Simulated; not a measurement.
# CrF6Mg, r2SCAN: a self-consistent calculation at fixed positions

Program: an electronic-structure code (development build), plane waves with its own PAW datasets. The cell is strained, with displaced atoms. It was generated, and needn't be a real material.

## Input

Lengths are in Å, energies in eV and positions fractional. Keys for the starting density, mixing and convergence are left out.

```yaml
crystal:
  lattice:
    - [5.02967, 0.028053, -0.016601]
    - [-2.49054, 4.37983, 0.074633]
    - [-0.030482, -2.863322, 4.24562]
  atoms:
    - { symbol: Cr, position: [0.9875, 0.979698, 0.970464] }
    - { symbol: F, position: [0.273682, 0.907418, 0.737402] }
    - { symbol: F, position: [0.863303, 0.087959, 0.758401] }
    - { symbol: F, position: [0.685545, 0.53511, 0.785355] }
    - { symbol: F, position: [0.766062, 0.114758, 0.22457] }
    - { symbol: F, position: [0.138725, 0.912809, 0.227309] }
    - { symbol: F, position: [0.386942, 0.509531, 0.24521] }
    - { symbol: Mg, position: [0.485135, 0.009911, 0.493099] }
kpoints:
  mp_grid: { grid: [4, 5, 4], shift: [0.0, 0.5, 0.5] }
magnetization:
  spin_polarized: false
scf:
  occupations: { method: fermi_dirac }
  lower_state_search: "off"
hamiltonian:
  pseudopotentials: { kind: paw }
  xc: r2scan
basis:
  ecutwfc: 500
```

## Result

- Free energy: -10172.9740 eV per cell, -1271.6217 eV per atom (its zero depends on the PAW datasets)
- Energy extrapolated to zero smearing: -10172.8076 eV per cell
- Valence electrons: 66
- k-points at the start of the run: 40
- Spin: not polarised

Electrons near each atom are the smooth valence density's integral over a sphere (radii in Å: Cr 1.40, F 0.96, Mg 1.40). The spheres may overlap, only waves up to 11 Å⁻¹ are summed, and the values aren't ionic charges.

| Atom | Electrons |
|---|---|
| Cr 1 | 15.88 |
| F 2 | 6.80 |
| F 3 | 6.83 |
| F 4 | 6.82 |
| F 5 | 6.76 |
| F 6 | 6.82 |
| F 7 | 6.73 |
| Mg 8 | 10.32 |

Long-wave Fourier components of the smooth valence density, as its integral over the cell times exp(-iG·r), in electrons:

| h k l | d, Å | Re | Im |
|---|---|---|---|
| 0 0 1 | 4.288 | 5.96 | 1.48 |
| 1 0 0 | 4.163 | 3.31 | 1.61 |
| 1 -1 0 | 4.142 | 5.11 | -2.01 |
| 0 1 -1 | 4.118 | 4.65 | -1.11 |
| 0 1 0 | 3.680 | 25.5 | 1.87 |
| 1 0 -1 | 3.608 | 24.2 | 0.57 |
| 1 -1 1 | 3.565 | 24.5 | 1.09 |
| 1 -1 -1 | 2.611 | 9.91 | -0.27 |
| 1 0 1 | 2.605 | 9.31 | 5.61 |
| 0 1 -2 | 2.558 | 7.86 | 0.65 |
| 1 1 -1 | 2.543 | 3.81 | 4.45 |
| 1 -2 1 | 2.518 | -0.69 | 1.96 |
| 2 -1 0 | 2.515 | 2.68 | 2.61 |
| 0 1 1 | 2.250 | -0.74 | 2.81 |

This state isn't known to be the ground state.
